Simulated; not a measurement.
# SbPd2, a composed functional: a self-consistent calculation at fixed positions

Program: an electronic-structure code (development build), plane waves with its own PAW datasets. The cell is a known structure type with other elements put in, at an estimated volume. It was generated, and needn't be a real material.

## Input

Lengths are in Å, energies in eV and positions fractional. Keys for the starting density, mixing and convergence are left out.

```yaml
crystal:
  lattice:
    - [3.41682325, 0.0, 0.0]
    - [-1.70841212, 2.95905672, 0.0]
    - [0.0, 0.0, 5.50611799]
  atoms:
    - { symbol: Sb, position: [0.0, 0.0, 0.0], spin: 0.0 }
    - { symbol: Pd, position: [0.3333, 0.6667, 0.2492], spin: 1.0 }
    - { symbol: Pd, position: [0.6667, 0.3333, 0.7508], spin: 1.0 }
kpoints:
  mp_grid: { grid: [4, 4, 2], shift: [0, 0, 0] }
magnetization:
  spin_polarized: true
scf:
  occupations: { method: fermi_dirac }
hamiltonian:
  pseudopotentials: { kind: paw }
  xc:
    exchange: pbe
    correlation: pbe
    exx: { coeff: 0.272, omega: 0.115 }
basis:
  ecutwfc: 420
```

## Result

The hybrid ran on the mesh above. Its free energy and density were then corrected to a 6×6×3 mesh, by adding the change that a PBE run showed between the two meshes.

- Free energy: -20439.2637 eV per cell, -6813.0879 eV per atom (its zero depends on the PAW datasets)
- Valence electrons: 51
- k-points at the start of the run: 14
- Spin: collinear
- Total spin moment of the cell: about -0.2 μB

Electrons near each atom are the smooth valence density's integral over a sphere (radii in Å: Sb 1.40, Pd 1.40). The spheres may overlap, only waves up to 11 Å⁻¹ are summed, and the values aren't ionic charges. The spin moments are the program's own, from other spheres that don't overlap.

| Atom | Electrons | Spin moment, μB |
|---|---|---|
| Sb 1 | 13.89 | -0.01 |
| Pd 2 | 17.66 | -0.01 |
| Pd 3 | 17.66 | -0.01 |

Long-wave Fourier components of the smooth valence density, as its integral over the cell times exp(-iG·r), in electrons:

| h k l | d, Å | Re | Im |
|---|---|---|---|
| 0 0 1 | 5.506 | 12.6 | 0.00 |
| 0 1 0 | 2.959 | -2.76 | 0.00 |
| 1 0 0 | 2.959 | -2.76 | 0.00 |
| 1 -1 0 | 2.959 | -2.78 | 0.00 |
| 0 0 2 | 2.753 | -13.6 | 0.00 |
| 0 1 1 | 2.607 | 25.5 | 0.00 |
| 0 1 -1 | 2.607 | -10.2 | 0.00 |
| 1 0 1 | 2.607 | -10.2 | 0.00 |
| 1 0 -1 | 2.607 | 25.5 | 0.00 |
| 1 -1 1 | 2.607 | 25.5 | 0.00 |
| 1 -1 -1 | 2.607 | -10.2 | 0.00 |
| 0 1 2 | 2.016 | 13.7 | 0.00 |
| 0 1 -2 | 2.016 | 13.1 | 0.00 |
| 1 0 2 | 2.016 | 13.1 | 0.00 |

This state isn't known to be the ground state.
